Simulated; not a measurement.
# CuH6TeBa2, r2SCAN: a self-consistent calculation at fixed positions

Program: an electronic-structure code (development build), plane waves with its own PAW datasets. The cell is a known structure type with other elements put in, then strained and with its atoms displaced. It was generated, and needn't be a real material.

## Input

Lengths are in Å, energies in eV and positions fractional. Keys for the starting density, mixing and convergence are left out.

```yaml
crystal:
  lattice:
    - [-0.019473, 5.541485, -0.030517]
    - [5.524334, -0.019473, 0.016817]
    - [2.73943, 2.784595, -4.305976]
  atoms:
    - { symbol: Cu, position: [0.980213, 0.983645, 0.028195] }
    - { symbol: H, position: [0.224113, 0.253909, 0.027604] }
    - { symbol: H, position: [0.294433, 0.769113, 0.991608] }
    - { symbol: H, position: [0.748785, 0.727548, 0.000757] }
    - { symbol: H, position: [0.726213, 0.231323, 0.039222] }
    - { symbol: Te, position: [0.488095, 0.496172, 0.010135] }
    - { symbol: H, position: [0.251476, 0.297598, 0.468069] }
    - { symbol: H, position: [0.728242, 0.739983, 0.557427] }
    - { symbol: Ba, position: [0.748139, 0.270232, 0.511643] }
    - { symbol: Ba, position: [0.259795, 0.758205, 0.493981] }
kpoints:
  mp_grid: { grid: [4, 4, 4], shift: [0.0, 0.0, 0.5] }
magnetization:
  spin_polarized: false
scf:
  occupations: { method: fermi_dirac, width: 0.0111 }
  lower_state_search: "off"
hamiltonian:
  pseudopotentials: { kind: paw }
  xc: r2scan
basis:
  ecutwfc: 500
```

## Result

- Free energy: -25648.6827 eV per cell, -2564.8683 eV per atom (its zero depends on the PAW datasets)
- Energy extrapolated to zero smearing: -25648.6814 eV per cell
- Valence electrons: 61
- k-points at the start of the run: 32
- Spin: not polarised

Electrons near each atom are the smooth valence density's integral over a sphere (radii in Å: Cu 1.40, H 0.66, Te 1.40, Ba 1.40). The spheres may overlap, only waves up to 11 Å⁻¹ are summed, and the values aren't ionic charges.

| Atom | Electrons |
|---|---|
| Cu 1 | 18.41 |
| H 2 | 0.64 |
| H 3 | 0.65 |
| H 4 | 0.65 |
| H 5 | 0.64 |
| Te 6 | 14.48 |
| H 7 | 0.65 |
| H 8 | 0.65 |
| Ba 9 | 7.41 |
| Ba 10 | 7.42 |

Long-wave Fourier components of the smooth valence density, as its integral over the cell times exp(-iG·r), in electrons:

| h k l | d, Å | Re | Im |
|---|---|---|---|
| 1 0 1 | 4.681 | 3.83 | -1.00 |
| 0 1 0 | 4.660 | 3.79 | 1.48 |
| 0 1 1 | 4.635 | 5.17 | -0.88 |
| 1 0 0 | 4.635 | 3.70 | 1.21 |
| 0 0 1 | 4.299 | 18.8 | -3.69 |
| 1 -1 0 | 3.926 | 19.1 | 0.72 |
| 1 1 1 | 3.899 | 19.2 | 1.96 |
| 1 -1 1 | 2.917 | 28.5 | -2.08 |
| 1 1 2 | 2.893 | 28.2 | -3.02 |
| 1 1 0 | 2.883 | 27.8 | 3.22 |
| 1 -1 -1 | 2.882 | 27.8 | 4.08 |
| 2 0 1 | 2.771 | 27.3 | 1.62 |
| 0 2 1 | 2.762 | 27.1 | -1.17 |
| 1 0 2 | 2.557 | 5.86 | -2.72 |

This state isn't known to be the ground state.
